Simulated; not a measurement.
# Cd2C2As6, r2SCANh: a self-consistent calculation at fixed positions

Program: an electronic-structure code (development build), plane waves with its own PAW datasets. The cell is a known structure type with other elements put in, at an estimated volume. It was generated, and needn't be a real material.

## Input

Lengths are in Å, energies in eV and positions fractional. Keys for the starting density, mixing and convergence are left out.

```yaml
crystal:
  lattice:
    - [2.990151, 5.179092, 0.0]
    - [-2.990151, 5.179092, 0.0]
    - [0.0, -3.452724, 6.60162]
  atoms:
    - { symbol: Cd, position: [0.0, 0.0, 0.0] }
    - { symbol: Cd, position: [0.5, 0.5, 0.5] }
    - { symbol: C, position: [0.25, 0.25, 0.75] }
    - { symbol: C, position: [0.75, 0.75, 0.25] }
    - { symbol: As, position: [0.51, 0.99, 0.75] }
    - { symbol: As, position: [0.25, 0.51, 0.75] }
    - { symbol: As, position: [0.99, 0.25, 0.75] }
    - { symbol: As, position: [0.49, 0.01, 0.25] }
    - { symbol: As, position: [0.75, 0.49, 0.25] }
    - { symbol: As, position: [0.01, 0.75, 0.25] }
kpoints:
  mp_grid: { grid: [2, 2, 2], shift: [0, 0, 0] }
magnetization:
  spin_polarized: false
scf:
  occupations: { method: gaussian, width: 0.2524 }
hamiltonian:
  pseudopotentials: { kind: paw }
  xc: r2scanh
basis:
  ecutwfc: 500
```

## Result

The hybrid ran on the mesh above. Its free energy and density were then corrected to a 4×4×3 mesh, by adding the change that an r2SCAN run showed between the two meshes.

- Free energy: -46206.4824 eV per cell, -4620.6482 eV per atom (its zero depends on the PAW datasets)
- Valence electrons: 138
- k-points at the start of the run: 4
- Spin: not polarised

Electrons near each atom are the smooth valence density's integral over a sphere (radii in Å: Cd 1.40, C 1.06, As 1.40). The spheres may overlap, only waves up to 11 Å⁻¹ are summed, and the values aren't ionic charges.

| Atom | Electrons |
|---|---|
| Cd 1 | 18.73 |
| Cd 2 | 18.73 |
| C 3 | 5.67 |
| C 4 | 5.67 |
| As 5 | 14.88 |
| As 6 | 14.88 |
| As 7 | 14.88 |
| As 8 | 14.88 |
| As 9 | 14.88 |
| As 10 | 14.88 |

Long-wave Fourier components of the smooth valence density, as its integral over the cell times exp(-iG·r), in electrons:

| h k l | d, Å | Re | Im |
|---|---|---|---|
| 0 1 -1 | 4.589 | 5.14 | 0.00 |
| 1 0 -1 | 4.589 | 5.14 | 0.00 |
| 1 1 0 | 4.589 | 5.14 | 0.00 |
| 0 1 1 | 3.579 | 54.7 | 0.00 |
| 1 0 1 | 3.579 | 54.7 | 0.00 |
| 1 1 -2 | 3.579 | 54.7 | 0.00 |
| 0 0 2 | 3.301 | -40.5 | 0.00 |
| 1 -1 0 | 2.990 | 9.38 | 0.00 |
| 1 2 -1 | 2.990 | 9.38 | 0.00 |
| 2 1 -1 | 2.990 | 9.38 | 0.00 |
| 1 2 0 | 2.724 | -40.0 | 0.00 |
| 1 2 -2 | 2.724 | 40.0 | 0.00 |
| 1 -1 1 | 2.724 | -40.0 | 0.00 |
| 1 -1 -1 | 2.724 | 40.0 | 0.00 |

This state isn't known to be the ground state.
